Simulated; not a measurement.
# Li4Te2F6, PBE: a self-consistent calculation at fixed positions

Program: an electronic-structure code (development build), plane waves with its own PAW datasets. The cell is a known structure type with other elements put in, then strained and with its atoms displaced. It was generated, and needn't be a real material.

## Input

Lengths are in Å, energies in eV and positions fractional. Keys for the starting density, mixing and convergence are left out.

```yaml
crystal:
  lattice:
    - [5.341754, -0.054136, -0.046155]
    - [2.722017, -5.075133, -0.047]
    - [1.512795, -0.082418, -14.430441]
  atoms:
    - { symbol: Li, position: [0.957785, 0.681563, 0.06517] }
    - { symbol: Li, position: [0.363292, 0.682893, 0.934239] }
    - { symbol: Li, position: [0.046976, 0.317105, 0.932519] }
    - { symbol: Li, position: [0.642867, 0.316425, 0.064104] }
    - { symbol: Te, position: [0.262621, 0.994838, 0.160015] }
    - { symbol: Te, position: [0.738321, 0.996831, 0.842703] }
    - { symbol: F, position: [0.349416, 0.693951, 0.079201] }
    - { symbol: F, position: [0.968025, 0.705876, 0.919712] }
    - { symbol: F, position: [0.677344, 0.301878, 0.916904] }
    - { symbol: F, position: [0.028928, 0.295335, 0.081287] }
    - { symbol: F, position: [0.636535, 0.003374, 0.134261] }
    - { symbol: F, position: [0.357286, 0.997755, 0.863003] }
kpoints:
  mp_grid: { grid: [4, 4, 2], shift: [0.5, 0.0, 0.5] }
magnetization:
  spin_polarized: false
scf:
  occupations: { method: fermi_dirac }
  lower_state_search: "off"
hamiltonian:
  pseudopotentials: { kind: paw }
  xc: pbe
basis:
  ecutwfc: 420
```

## Result

- Free energy: -19626.8116 eV per cell, -1635.5676 eV per atom (its zero depends on the PAW datasets)
- Energy extrapolated to zero smearing: -19626.6254 eV per cell
- Valence electrons: 86
- k-points at the start of the run: 16
- Spin: not polarised

Electrons near each atom are the smooth valence density's integral over a sphere (radii in Å: Li 1.40, Te 1.40, F 0.96). The spheres may overlap, only waves up to 11 Å⁻¹ are summed, and the values aren't ionic charges.

| Atom | Electrons |
|---|---|
| Li 1 | 2.88 |
| Li 2 | 3.00 |
| Li 3 | 2.95 |
| Li 4 | 3.05 |
| Te 5 | 14.35 |
| Te 6 | 14.41 |
| F 7 | 6.76 |
| F 8 | 6.79 |
| F 9 | 6.76 |
| F 10 | 6.77 |
| F 11 | 6.72 |
| F 12 | 6.73 |

Long-wave Fourier components of the smooth valence density, as its integral over the cell times exp(-iG·r), in electrons:

| h k l | d, Å | Re | Im |
|---|---|---|---|
| 0 0 1 | 14.416 | 60.6 | 0.10 |
| 0 0 2 | 7.208 | 7.51 | 0.38 |
| 0 1 0 | 5.047 | 27.0 | 0.55 |
| 0 0 3 | 4.806 | -31.2 | 0.45 |
| 0 1 1 | 4.777 | 11.7 | 0.35 |
| 0 1 -1 | 4.750 | 11.9 | 0.31 |
| 1 1 0 | 4.735 | -1.55 | -1.14 |
| 1 0 0 | 4.661 | -2.58 | 0.51 |
| 1 1 1 | 4.645 | -17.1 | -0.91 |
| 1 0 1 | 4.563 | -17.6 | 1.15 |
| 1 1 -1 | 4.365 | 18.4 | -0.47 |
| 1 0 -1 | 4.317 | 17.2 | 0.19 |
| 1 1 2 | 4.163 | -13.8 | -0.03 |
| 0 1 2 | 4.152 | -17.8 | 0.23 |

This state isn't known to be the ground state.
